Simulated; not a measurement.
# Te2KEr, r2SCAN: a self-consistent calculation at fixed positions

Program: an electronic-structure code (development build), plane waves with its own PAW datasets. The cell is a crystal's, with a point defect. It was generated, and needn't be a real material.

## Input

Lengths are in Å, energies in eV and positions fractional. Keys for the starting density, mixing and convergence are left out.

```yaml
crystal:
  lattice:
    - [2.262685, 3.935046, 0.0839]
    - [-2.226684, 3.914261, 0.041488]
    - [0.064809, -2.48533, 8.136531]
  atoms:
    - { symbol: Te, position: [0.207717, 0.253991, 0.797552] }
    - { symbol: Te, position: [0.777747, 0.739156, 0.204095] }
    - { symbol: K, position: [0.584827, 0.488866, 0.501035] }
    - { symbol: Er, position: [0.067597, 0.930862, 0.022328] }
kpoints:
  mp_grid: { grid: [5, 5, 3], shift: [0.5, 0.0, 0.5] }
magnetization:
  spin_polarized: false
scf:
  occupations: { method: fermi_dirac }
  lower_state_search: standard
hamiltonian:
  pseudopotentials: { kind: paw }
  xc: r2scan
basis:
  ecutwfc: 500
```

## Result

- Free energy: -27634.3198 eV per cell, -6908.5800 eV per atom (its zero depends on the PAW datasets)
- Energy extrapolated to zero smearing: -27634.1283 eV per cell
- Valence electrons: 63
- k-points at the start of the run: 38
- Spin: not polarised

Electrons near each atom are the smooth valence density's integral over a sphere (radii in Å: Te 1.40, K 1.40, Er 1.40). The spheres may overlap, only waves up to 11 Å⁻¹ are summed, and the values aren't ionic charges.

| Atom | Electrons |
|---|---|
| Te 1 | 14.20 |
| Te 2 | 14.29 |
| K 3 | 7.84 |
| Er 4 | 19.93 |

Long-wave Fourier components of the smooth valence density, as the integral over the cell of the density times exp(-iG·r), in electrons:

| h k l | d, Å | Re | Im |
|---|---|---|---|
| 0 0 1 | 8.174 | 20.7 | -2.82 |
| 0 0 2 | 4.087 | 2.87 | -4.59 |
| 1 0 0 | 3.882 | 14.9 | -3.51 |
| 1 1 -1 | 3.855 | 0.62 | 4.41 |
| 0 1 0 | 3.834 | 7.88 | 6.55 |
| 1 1 0 | 3.772 | -0.35 | -4.00 |
| 0 1 -1 | 3.701 | -1.99 | 8.76 |
| 1 0 -1 | 3.692 | 1.40 | -8.54 |
| 1 0 1 | 3.346 | 38.4 | -10.3 |
| 0 1 1 | 3.279 | 39.2 | 5.10 |
| 1 1 -2 | 3.258 | 34.0 | 3.11 |
| 1 1 1 | 3.112 | 7.72 | 0.31 |
| 0 1 -2 | 3.044 | -3.87 | 8.91 |
| 1 0 -2 | 3.011 | -3.65 | -0.37 |

This state isn't known to be the ground state. Spin polarisation was switched off, and a magnetic state may lie much lower.
